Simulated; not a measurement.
# Ba4H4I4, a composed functional: a self-consistent calculation at fixed positions

Program: an electronic-structure code (development build), plane waves with its own PAW datasets. The cell is strained, with displaced atoms. It was generated, and needn't be a real material.

## Input

Lengths are in Å, energies in eV and positions fractional. Keys for the starting density, mixing and convergence are left out.

```yaml
crystal:
  lattice:
    - [4.994153, 0.252674, -8.014674]
    - [0.145569, 4.792396, -0.065731]
    - [4.695861, 0.038464, 7.831612]
  atoms:
    - { symbol: Ba, position: [0.431676, 0.480615, 0.608562] }
    - { symbol: Ba, position: [0.906234, 0.481131, 0.09917] }
    - { symbol: Ba, position: [0.383212, 0.994692, 0.175212] }
    - { symbol: Ba, position: [0.857304, 0.963629, 0.694823] }
    - { symbol: H, position: [0.014252, 0.988764, 0.016558] }
    - { symbol: H, position: [0.490945, 0.962208, 0.516996] }
    - { symbol: H, position: [0.232284, 0.504378, 0.274538] }
    - { symbol: H, position: [0.76401, 0.491567, 0.729567] }
    - { symbol: I, position: [0.168376, 0.475469, 0.846988] }
    - { symbol: I, position: [0.688099, 0.517925, 0.353073] }
    - { symbol: I, position: [0.105546, 0.00824, 0.411197] }
    - { symbol: I, position: [0.607963, 0.948268, 0.942399] }
kpoints:
  mp_grid: { grid: [2, 4, 3], shift: [0.0, 0.5, 0.5] }
magnetization:
  spin_polarized: false
scf:
  occupations: { method: fermi_dirac, width: 0.0293 }
  lower_state_search: "off"
hamiltonian:
  pseudopotentials: { kind: paw }
  xc: { exchange: { pbe: 0.74, rpw86: 0.26 }, correlation: pbe }
basis:
  ecutwfc: 420
```

## Result

- Free energy: -54040.2721 eV per cell, -4503.3560 eV per atom (its zero depends on the PAW datasets)
- Energy extrapolated to zero smearing: -54040.2721 eV per cell
- Valence electrons: 112
- k-points at the start of the run: 12
- Spin: not polarised

Electrons near each atom are the smooth valence density's integral over a sphere (radii in Å: Ba 1.40, H 0.66, I 1.40). The spheres may overlap, only waves up to 11 Å⁻¹ are summed, and the values aren't ionic charges.

| Atom | Electrons |
|---|---|
| Ba 1 | 7.32 |
| Ba 2 | 7.33 |
| Ba 3 | 7.30 |
| Ba 4 | 7.34 |
| H 5 | 0.62 |
| H 6 | 0.62 |
| H 7 | 0.60 |
| H 8 | 0.63 |
| I 9 | 15.14 |
| I 10 | 15.15 |
| I 11 | 15.13 |
| I 12 | 15.17 |

Long-wave Fourier components of the smooth valence density, as its integral over the cell times exp(-iG·r), in electrons:

| h k l | d, Å | Re | Im |
|---|---|---|---|
| 1 0 0 | 8.391 | 0.58 | 2.92 |
| 0 0 1 | 8.123 | 1.76 | -1.64 |
| 1 0 -1 | 7.917 | -10.9 | 1.03 |
| 1 0 1 | 4.836 | 0.77 | 3.10 |
| 0 1 0 | 4.785 | -0.59 | 3.51 |
| 2 0 -1 | 4.706 | 2.10 | -1.19 |
| 1 0 -2 | 4.564 | -5.88 | -3.20 |
| 1 1 0 | 4.278 | -7.99 | -6.16 |
| 2 0 0 | 4.196 | -4.93 | -25.2 |
| 0 1 1 | 4.191 | 1.72 | -0.91 |
| 1 1 -1 | 4.142 | 0.26 | 24.1 |
| 0 0 2 | 4.061 | 2.86 | 25.5 |
| 0 1 -1 | 4.058 | 1.53 | 4.61 |
| 1 -1 -1 | 4.049 | 2.40 | 26.5 |

This state isn't known to be the ground state.
